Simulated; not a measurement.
# Ir2Sb2, r2SCAN: a self-consistent calculation at fixed positions

Program: an electronic-structure code (development build), plane waves with its own PAW datasets. The cell is a known structure type with other elements put in, at an estimated volume. It was generated, and needn't be a real material.

## Input

Lengths are in Å, energies in eV and positions fractional. Keys for the starting density, mixing and convergence are left out.

```yaml
crystal:
  lattice:
    - [5.72265702, 2.86132851, 2.86132851]
    - [2.86132851, 5.72265702, 2.86132851]
    - [2.86132851, 2.86132851, 5.72265702]
  atoms:
    - { symbol: Ir, position: [0.0, 0.0, 0.0], spin: 4.0 }
    - { symbol: Ir, position: [0.5, 0.5, 0.5], spin: 4.0 }
    - { symbol: Sb, position: [0.25, 0.25, 0.25] }
    - { symbol: Sb, position: [0.75, 0.75, 0.75] }
kpoints:
  mp_grid: { grid: [5, 5, 5], shift: [0.5, 0.5, 0.5] }
magnetization:
  spin_polarized: true
scf:
  occupations: { method: fermi_dirac, width: 0.0174 }
hamiltonian:
  pseudopotentials: { kind: paw }
  xc: r2scan
basis:
  ecutwfc: 500
```

## Result

- Free energy: -36893.9700 eV per cell, -9223.4925 eV per atom (its zero depends on the PAW datasets)
- Energy extrapolated to zero smearing: -36893.9675 eV per cell
- Valence electrons: 64
- k-points at the start of the run: 19
- Spin: collinear
- Total spin moment of the cell: about 0.1 μB

Electrons near each atom are the smooth valence density's integral over a sphere (radii in Å: Ir 1.40, Sb 1.40). The spheres may overlap, only waves up to 11 Å⁻¹ are summed, and the values aren't ionic charges. The spin moments are the program's own, from other spheres that don't overlap.

| Atom | Electrons | Spin moment, μB |
|---|---|---|
| Ir 1 | 15.79 | 0.06 |
| Ir 2 | 15.79 | 0.06 |
| Sb 3 | 12.99 | 0.00 |
| Sb 4 | 12.99 | 0.00 |

Long-wave Fourier components of the smooth valence density, as the integral over the cell of the density times exp(-iG·r), in electrons:

| h k l | d, Å | Re | Im |
|---|---|---|---|
| 0 1 1 | 3.304 | 2.82 | 0.00 |
| 1 0 1 | 3.304 | 2.82 | 0.00 |
| 1 1 0 | 3.304 | 2.82 | 0.00 |
| 2 2 2 | 3.304 | 2.82 | 0.00 |
| 1 1 2 | 2.861 | 35.8 | 0.00 |
| 1 2 1 | 2.861 | 35.8 | 0.00 |
| 2 1 1 | 2.861 | 35.8 | 0.00 |
| 1 -1 0 | 2.023 | 23.6 | 0.00 |
| 2 3 3 | 2.023 | 23.6 | 0.00 |
| 3 2 3 | 2.023 | 23.6 | 0.00 |
| 1 0 -1 | 2.023 | 23.6 | 0.00 |
| 0 1 -1 | 2.023 | 23.6 | 0.00 |
| 3 3 2 | 2.023 | 23.6 | 0.00 |
| 3 1 2 | 1.725 | -1.35 | 0.00 |

This state isn't known to be the ground state.
